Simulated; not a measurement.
# Sb2Be2Na2, HSE06: a self-consistent calculation at fixed positions

Program: an electronic-structure code (development build), plane waves with its own PAW datasets. The cell matches entry 7221254 of the Crystallography Open Database, at 0.986 times its volume per atom.

## Input

Lengths are in Å, energies in eV and positions fractional. Keys for the starting density, mixing and convergence are left out.

```yaml
crystal:
  lattice:
    - [4.12495, 0.0, 0.0]
    - [-2.062475, 3.572313, 0.0]
    - [0.0, 0.0, 9.277157]
  atoms:
    - { symbol: Sb, position: [0.3333, 0.6667, 0.25] }
    - { symbol: Sb, position: [0.6666, 0.3333, 0.75] }
    - { symbol: Be, position: [0.3333, 0.6667, 0.75] }
    - { symbol: Be, position: [0.6666, 0.3333, 0.25] }
    - { symbol: Na, position: [0.0, 0.0, 0.0] }
    - { symbol: Na, position: [0.0, 0.0, 0.5] }
kpoints:
  mp_grid: { grid: [4, 4, 1], shift: [0, 0, 0] }
magnetization:
  spin_polarized: false
scf:
  occupations: { method: fermi_dirac }
hamiltonian:
  pseudopotentials: { kind: paw }
  xc: hse06
basis:
  ecutwfc: 420
```

## Result

The hybrid ran on the mesh above. Its free energy and density were then corrected to a 5×5×2 mesh, by adding the change that a PBE run showed between the two meshes.

- Free energy: -16137.8772 eV per cell, -2689.6462 eV per atom (its zero depends on the PAW datasets)
- Valence electrons: 52
- k-points at the start of the run: 7
- Spin: not polarised

Electrons near each atom are the smooth valence density's integral over a sphere (radii in Å: Sb 1.40, Be 1.31, Na 1.40). The spheres may overlap, only waves up to 11 Å⁻¹ are summed, and the values aren't ionic charges.

| Atom | Electrons |
|---|---|
| Sb 1 | 13.34 |
| Sb 2 | 13.34 |
| Be 3 | 1.87 |
| Be 4 | 1.87 |
| Na 5 | 8.23 |
| Na 6 | 8.23 |

Long-wave Fourier components of the smooth valence density, as its integral over the cell times exp(-iG·r), in electrons:

| h k l | d, Å | Re | Im |
|---|---|---|---|
| 0 0 2 | 4.639 | -10.7 | 0.00 |
| 0 1 0 | 3.572 | 3.16 | 0.00 |
| 1 0 0 | 3.572 | 3.15 | 0.00 |
| 1 -1 0 | 3.572 | 3.15 | 0.00 |
| 0 1 1 | 3.334 | 15.6 | 0.00 |
| 0 1 -1 | 3.334 | -15.6 | 0.00 |
| 1 0 1 | 3.334 | -15.6 | 0.00 |
| 1 0 -1 | 3.334 | 15.6 | 0.00 |
| 1 -1 1 | 3.334 | 15.6 | 0.00 |
| 1 -1 -1 | 3.334 | -15.6 | 0.00 |
| 0 1 2 | 2.830 | 21.9 | 0.00 |
| 0 1 -2 | 2.830 | 21.9 | 0.00 |
| 1 0 2 | 2.830 | 21.9 | 0.00 |
| 1 0 -2 | 2.830 | 21.9 | 0.00 |

This state isn't known to be the ground state.
